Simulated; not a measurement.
# Se4Ge4, LDA: a self-consistent calculation at fixed positions

Program: an electronic-structure code (development build), plane waves with its own PAW datasets. The cell is a known structure type with other elements put in, at an estimated volume. It was generated, and needn't be a real material.

## Input

Lengths are in Å, energies in eV and positions fractional. Keys for the starting density, mixing and convergence are left out.

```yaml
crystal:
  lattice:
    - [10.807897, 0.0, 0.0]
    - [0.0, 3.759717, 0.0]
    - [0.0, 0.0, 4.433084]
  atoms:
    - { symbol: Se, position: [0.8495, 0.25, 0.5023] }
    - { symbol: Se, position: [0.6505, 0.75, 0.0023] }
    - { symbol: Se, position: [0.3495, 0.25, 0.9977] }
    - { symbol: Se, position: [0.1505, 0.75, 0.4977] }
    - { symbol: Ge, position: [0.1221, 0.25, 0.1277] }
    - { symbol: Ge, position: [0.3779, 0.75, 0.6277] }
    - { symbol: Ge, position: [0.6221, 0.25, 0.3723] }
    - { symbol: Ge, position: [0.8779, 0.75, 0.8723] }
kpoints:
  mp_grid: { grid: [2, 5, 4], shift: [0.5, 0.0, 0.0] }
magnetization:
  spin_polarized: false
scf:
  occupations: { method: fermi_dirac }
  lower_state_search: "off"
hamiltonian:
  pseudopotentials: { kind: paw }
  xc: lda
total_charge: -2
basis:
  ecutwfc: 420
```

## Result

- Free energy: -38377.7799 eV per cell, -4797.2225 eV per atom (its zero depends on the PAW datasets)
- Energy extrapolated to zero smearing: -38377.7275 eV per cell
- Valence electrons: 122
- k-points at the start of the run: 9
- Spin: not polarised

Electrons near each atom are the smooth valence density's integral over a sphere (radii in Å: Se 1.40, Ge 1.40). The spheres may overlap, only waves up to 11 Å⁻¹ are summed, and the values aren't ionic charges.

| Atom | Electrons |
|---|---|
| Se 1 | 15.22 |
| Se 2 | 15.22 |
| Se 3 | 15.22 |
| Se 4 | 15.22 |
| Ge 5 | 12.92 |
| Ge 6 | 12.92 |
| Ge 7 | 12.92 |
| Ge 8 | 12.92 |

Long-wave Fourier components of the smooth valence density, as its integral over the cell times exp(-iG·r), in electrons:

| h k l | d, Å | Re | Im |
|---|---|---|---|
| 2 0 0 | 5.404 | -15.7 | 0.00 |
| 1 0 1 | 4.101 | -7.49 | 0.00 |
| 1 0 -1 | 4.101 | -7.49 | 0.00 |
| 2 0 1 | 3.427 | -30.3 | 0.00 |
| 2 0 -1 | 3.427 | 30.3 | 0.00 |
| 2 1 0 | 3.086 | 2.97 | 0.00 |
| 2 -1 0 | 3.086 | -2.97 | 0.00 |
| 0 1 1 | 2.867 | -26.3 | 0.00 |
| 0 1 -1 | 2.867 | 26.3 | 0.00 |
| 3 0 1 | 2.796 | 22.6 | 0.00 |
| 3 0 -1 | 2.796 | 22.6 | 0.00 |
| 1 1 1 | 2.772 | -51.4 | 0.00 |
| 1 1 -1 | 2.772 | -51.4 | 0.00 |
| 1 -1 1 | 2.772 | 51.4 | 0.00 |

This state isn't known to be the ground state.
